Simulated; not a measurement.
# O4K4Ag4, PBE: a self-consistent calculation at fixed positions

Program: an electronic-structure code (development build), plane waves with its own PAW datasets. The cell is strained, with displaced atoms. It was generated, and needn't be a real material.

## Input

Lengths are in Å, energies in eV and positions fractional. Keys for the starting density, mixing and convergence are left out.

```yaml
crystal:
  lattice:
    - [0.057264, 0.016314, 5.439548]
    - [5.00752, -4.978755, 2.756936]
    - [4.967519, 4.996017, -2.653002]
  atoms:
    - { symbol: O, position: [0.254102, 0.18707, 0.19533] }
    - { symbol: O, position: [0.554612, 0.20394, 0.811021] }
    - { symbol: O, position: [0.23387, 0.800361, 0.808786] }
    - { symbol: O, position: [0.950573, 0.806306, 0.188] }
    - { symbol: K, position: [0.721435, 0.18139, 0.176736] }
    - { symbol: K, position: [0.069828, 0.182524, 0.819629] }
    - { symbol: K, position: [0.748954, 0.813253, 0.811017] }
    - { symbol: K, position: [0.421622, 0.816217, 0.171611] }
    - { symbol: Ag, position: [0.416149, 0.224193, 0.508881] }
    - { symbol: Ag, position: [0.394802, 0.49248, 0.786534] }
    - { symbol: Ag, position: [0.1112, 0.78538, 0.502921] }
    - { symbol: Ag, position: [0.09362, 0.505936, 0.193107] }
kpoints:
  mp_grid: { grid: [4, 3, 3], shift: [0.5, 0.5, 0.0] }
magnetization:
  spin_polarized: false
scf:
  occupations: { method: fermi_dirac }
  lower_state_search: "off"
hamiltonian:
  pseudopotentials: { kind: paw }
  xc: pbe
basis:
  ecutwfc: 420
```

## Result

- Free energy: -38782.1772 eV per cell, -3231.8481 eV per atom (its zero depends on the PAW datasets)
- Energy extrapolated to zero smearing: -38782.1771 eV per cell
- Valence electrons: 136
- k-points at the start of the run: 18
- Spin: not polarised

Electrons near each atom are the smooth valence density's integral over a sphere (radii in Å: O 0.95, K 1.40, Ag 1.40). The spheres may overlap, only waves up to 11 Å⁻¹ are summed, and the values aren't ionic charges.

| Atom | Electrons |
|---|---|
| O 1 | 5.50 |
| O 2 | 5.57 |
| O 3 | 5.53 |
| O 4 | 5.53 |
| K 5 | 7.90 |
| K 6 | 7.89 |
| K 7 | 7.88 |
| K 8 | 7.90 |
| Ag 9 | 18.04 |
| Ag 10 | 18.16 |
| Ag 11 | 18.02 |
| Ag 12 | 18.04 |

Long-wave Fourier components of the smooth valence density, as the integral over the cell of the density times exp(-iG·r), in electrons:

| h k l | d, Å | Re | Im |
|---|---|---|---|
| 0 0 1 | 7.070 | -2.79 | 2.30 |
| 0 1 0 | 7.047 | -7.68 | -0.20 |
| 0 1 -1 | 4.995 | -9.54 | 1.39 |
| 0 1 1 | 4.987 | -6.28 | -0.82 |
| 1 1 0 | 4.817 | 2.24 | 42.6 |
| 1 0 0 | 4.789 | -1.52 | -37.1 |
| 1 1 -1 | 4.765 | -1.88 | -38.8 |
| 1 0 -1 | 4.733 | 1.65 | 35.5 |
| 0 0 2 | 3.535 | -24.4 | -5.91 |
| 0 2 0 | 3.523 | -28.9 | 1.43 |
| 1 1 1 | 3.489 | -4.71 | 5.41 |
| 1 0 1 | 3.480 | 3.42 | -8.57 |
| 1 2 0 | 3.474 | 4.60 | 4.70 |
| 1 2 -1 | 3.456 | -3.06 | -5.72 |

This state isn't known to be the ground state.
